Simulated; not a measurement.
# Sr4Fe2F2O6, a composed functional: a self-consistent calculation at fixed positions

Program: an electronic-structure code (development build), plane waves with its own PAW datasets. The cell is strained, with displaced atoms. It was generated, and needn't be a real material.

## Input

Lengths are in Å, energies in eV and positions fractional. Keys for the starting density, mixing and convergence are left out.

```yaml
crystal:
  lattice:
    - [3.938378, 0.017184, -0.012994]
    - [0.017184, 3.951091, -0.042696]
    - [-0.044277, -0.145484, 13.579741]
  atoms:
    - { symbol: Sr, position: [0.243167, 0.236079, 0.122583] }
    - { symbol: Sr, position: [0.723255, 0.764729, 0.870798] }
    - { symbol: Sr, position: [0.252061, 0.26739, 0.392668] }
    - { symbol: Sr, position: [0.733491, 0.752896, 0.597581] }
    - { symbol: Fe, position: [0.784972, 0.76922, 0.270993] }
    - { symbol: Fe, position: [0.251389, 0.256895, 0.722116] }
    - { symbol: F, position: [0.741098, 0.740894, 0.063221] }
    - { symbol: F, position: [0.287337, 0.252444, 0.93404] }
    - { symbol: O, position: [0.266666, 0.725741, 0.242351] }
    - { symbol: O, position: [0.720246, 0.234916, 0.241042] }
    - { symbol: O, position: [0.746594, 0.268063, 0.748665] }
    - { symbol: O, position: [0.246628, 0.755473, 0.746536] }
    - { symbol: O, position: [0.727211, 0.734871, 0.423352] }
    - { symbol: O, position: [0.23293, 0.278777, 0.577306] }
kpoints:
  mp_grid: { grid: [5, 5, 2], shift: [0.0, 0.5, 0.5] }
magnetization:
  spin_polarized: false
scf:
  occupations: { method: fermi_dirac }
  lower_state_search: "off"
hamiltonian:
  pseudopotentials: { kind: paw }
  xc: { exchange: slater, correlation: pbe }
total_charge: -2
basis:
  ecutwfc: 420
```

## Result

- Free energy: -27235.1493 eV per cell, -1945.3678 eV per atom (its zero depends on the PAW datasets)
- Energy extrapolated to zero smearing: -27234.9612 eV per cell
- Valence electrons: 124
- k-points at the start of the run: 25
- Spin: not polarised

Electrons near each atom are the smooth valence density's integral over a sphere (radii in Å: Sr 1.40, Fe 1.40, F 0.96, O 0.95). The spheres may overlap, only waves up to 11 Å⁻¹ are summed, and the values aren't ionic charges.

| Atom | Electrons |
|---|---|
| Sr 1 | 8.13 |
| Sr 2 | 8.11 |
| Sr 3 | 8.11 |
| Sr 4 | 8.14 |
| Fe 5 | 16.19 |
| Fe 6 | 16.28 |
| F 7 | 6.62 |
| F 8 | 6.63 |
| O 9 | 5.59 |
| O 10 | 5.59 |
| O 11 | 5.59 |
| O 12 | 5.59 |
| O 13 | 5.54 |
| O 14 | 5.55 |

Long-wave Fourier components of the smooth valence density, as its integral over the cell times exp(-iG·r), in electrons:

| h k l | d, Å | Re | Im |
|---|---|---|---|
| 0 0 1 | 13.577 | -4.06 | -0.15 |
| 0 0 2 | 6.789 | -31.1 | -2.39 |
| 0 0 3 | 4.526 | 8.88 | 0.60 |
| 0 1 0 | 3.950 | -1.04 | 0.03 |
| 1 0 0 | 3.938 | -2.22 | -0.31 |
| 0 1 -1 | 3.815 | -17.1 | 1.75 |
| 1 0 -1 | 3.789 | -20.6 | 2.91 |
| 1 0 1 | 3.776 | 17.0 | -2.00 |
| 0 1 1 | 3.771 | 20.9 | -1.80 |
| 0 1 -2 | 3.447 | 5.77 | -0.33 |
| 1 0 -2 | 3.416 | 4.84 | 2.00 |
| 1 0 2 | 3.397 | -9.78 | -1.08 |
| 0 0 4 | 3.394 | 15.3 | 2.29 |
| 0 1 2 | 3.383 | -8.57 | 0.62 |

This state isn't known to be the ground state.
